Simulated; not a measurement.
# LaBi2O4I, RPBE: a self-consistent calculation at fixed positions

Program: an electronic-structure code (development build), plane waves with its own PAW datasets. The cell is disordered. It was generated, and needn't be a real material.

## Input

Lengths are in Å, energies in eV and positions fractional. Keys for the starting density, mixing and convergence are left out.

```yaml
crystal:
  lattice:
    - [5.90654, 0.712027, -0.410124]
    - [0.572355, 5.024993, 0.33973]
    - [0.759831, 0.829372, 5.978549]
  atoms:
    - { symbol: La, position: [0.487053, 0.84469, 0.508453] }
    - { symbol: Bi, position: [0.202843, 0.771244, 0.042858] }
    - { symbol: Bi, position: [0.96573, 0.377278, 0.787655] }
    - { symbol: O, position: [0.145211, 0.244516, 0.179386] }
    - { symbol: O, position: [0.754883, 0.28433, 0.466636] }
    - { symbol: O, position: [0.21419, 0.425764, 0.422767] }
    - { symbol: O, position: [0.830743, 0.88699, 0.8223] }
    - { symbol: I, position: [0.486627, 0.239722, 0.911181] }
kpoints:
  mp_grid: { grid: [3, 4, 3], shift: [0.0, 0.5, 0.5] }
magnetization:
  spin_polarized: false
scf:
  occupations: { method: methfessel_paxton, width: 0.0325 }
  lower_state_search: "off"
hamiltonian:
  pseudopotentials: { kind: paw }
  xc: rpbe
basis:
  ecutwfc: 420
```

## Result

- Free energy: -40875.1710 eV per cell, -5109.3964 eV per atom (its zero depends on the PAW datasets)
- Energy extrapolated to zero smearing: -40875.1709 eV per cell
- Valence electrons: 82
- k-points at the start of the run: 18
- Spin: not polarised

Electrons near each atom are the smooth valence density's integral over a sphere (radii in Å: La 1.40, Bi 1.40, O 0.95, I 1.40). The spheres may overlap, only waves up to 11 Å⁻¹ are summed, and the values aren't ionic charges.

| Atom | Electrons |
|---|---|
| La 1 | 8.02 |
| Bi 2 | 12.68 |
| Bi 3 | 12.61 |
| O 4 | 5.40 |
| O 5 | 5.37 |
| O 6 | 5.40 |
| O 7 | 5.45 |
| I 8 | 15.07 |

Long-wave Fourier components of the smooth valence density, as the integral over the cell of the density times exp(-iG·r), in electrons:

| h k l | d, Å | Re | Im |
|---|---|---|---|
| 0 0 1 | 5.939 | 13.3 | 13.0 |
| 1 0 0 | 5.808 | 0.84 | -10.2 |
| 0 1 0 | 4.834 | -3.58 | -14.2 |
| 1 0 1 | 4.205 | -11.3 | -9.07 |
| 0 1 1 | 4.192 | 10.1 | -2.12 |
| 1 1 0 | 4.186 | -3.45 | 4.74 |
| 1 0 -1 | 4.101 | 15.0 | -10.5 |
| 1 1 1 | 3.787 | 1.39 | 7.03 |
| 0 1 -1 | 3.422 | -0.66 | 0.20 |
| 1 -1 0 | 3.375 | -13.4 | 1.69 |
| 1 1 -1 | 3.144 | 7.32 | 15.6 |
| 1 -1 -1 | 3.111 | -2.07 | -11.9 |
| 0 0 2 | 2.970 | 9.11 | 13.7 |
| 2 0 0 | 2.904 | 2.37 | -0.77 |

This state isn't known to be the ground state.
